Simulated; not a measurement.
# LuB2Co3, a composed functional +U: a self-consistent calculation at fixed positions

Program: an electronic-structure code (development build), plane waves with its own PAW datasets. The cell matches entry 1510620 of the Crystallography Open Database, at 1.000 times its volume per atom.

## Input

Lengths are in Å, energies in eV and positions fractional. Keys for the starting density, mixing and convergence are left out.

```yaml
crystal:
  lattice:
    - [4.959522, 0.0, 0.0]
    - [-2.479761, 4.295072, 0.0]
    - [0.0, 0.0, 3.03532]
  atoms:
    - { symbol: Lu, position: [0.0, 0.0, 0.0] }
    - { symbol: B, position: [0.3333, 0.6667, 0.0] }
    - { symbol: B, position: [0.6666, 0.3333, 0.0] }
    - { symbol: Co, position: [0.5, 0.0, 0.5] }
    - { symbol: Co, position: [0.5, 0.5, 0.5] }
    - { symbol: Co, position: [0.0, 0.5, 0.5] }
kpoints:
  mp_grid: { grid: [4, 4, 6], shift: [0.0, 0.0, 0.5] }
magnetization:
  spin_polarized: false
scf:
  occupations: { method: fermi_dirac }
  lower_state_search: "off"
hamiltonian:
  pseudopotentials: { kind: paw }
  xc: { exchange: r2scan, correlation: pbe }
  hubbard:
    projectors: all-electron-ortho-atomic
    sites: [{ species: Co, l: d, u_eff: 4.14 }]
basis:
  ecutwfc: 500
```

## Result

- Free energy: -30440.1778 eV per cell, -5073.3630 eV per atom (its zero depends on the PAW datasets)
- Energy extrapolated to zero smearing: -30440.1436 eV per cell
- Valence electrons: 82
- k-points at the start of the run: 21
- Spin: not polarised

Electrons near each atom are the smooth valence density's integral over a sphere (radii in Å: Lu 1.40, B 1.15, Co 1.39). The spheres may overlap, only waves up to 11 Å⁻¹ are summed, and the values aren't ionic charges.

| Atom | Electrons |
|---|---|
| Lu 1 | 22.89 |
| B 2 | 3.01 |
| B 3 | 3.01 |
| Co 4 | 17.46 |
| Co 5 | 17.46 |
| Co 6 | 17.46 |

Eigenvalues of the Hubbard occupation matrices (for one spin):

- Co 4 3d: 0.63 0.70 0.79 0.91 0.93
- Co 5 3d: 0.63 0.70 0.79 0.91 0.93
- Co 6 3d: 0.63 0.70 0.79 0.91 0.93

Long-wave Fourier components of the smooth valence density, as its integral over the cell times exp(-iG·r), in electrons:

| h k l | d, Å | Re | Im |
|---|---|---|---|
| 1 0 0 | 4.295 | 3.70 | 0.00 |
| 1 -1 0 | 4.295 | 3.70 | 0.00 |
| 0 1 0 | 4.295 | 3.70 | 0.00 |
| 0 0 1 | 3.035 | -18.2 | 0.00 |
| 2 -1 0 | 2.480 | 5.59 | 0.00 |
| 1 1 0 | 2.480 | 5.59 | 0.00 |
| 1 -2 0 | 2.480 | 5.59 | 0.00 |
| 1 0 1 | 2.479 | 25.5 | 0.00 |
| 1 0 -1 | 2.479 | 25.5 | 0.00 |
| 1 -1 1 | 2.479 | 25.5 | 0.00 |
| 1 -1 -1 | 2.479 | 25.5 | 0.00 |
| 0 1 1 | 2.479 | 25.5 | 0.00 |
| 0 1 -1 | 2.479 | 25.5 | 0.00 |
| 2 0 0 | 2.147 | 43.2 | 0.00 |

This state isn't known to be the ground state.
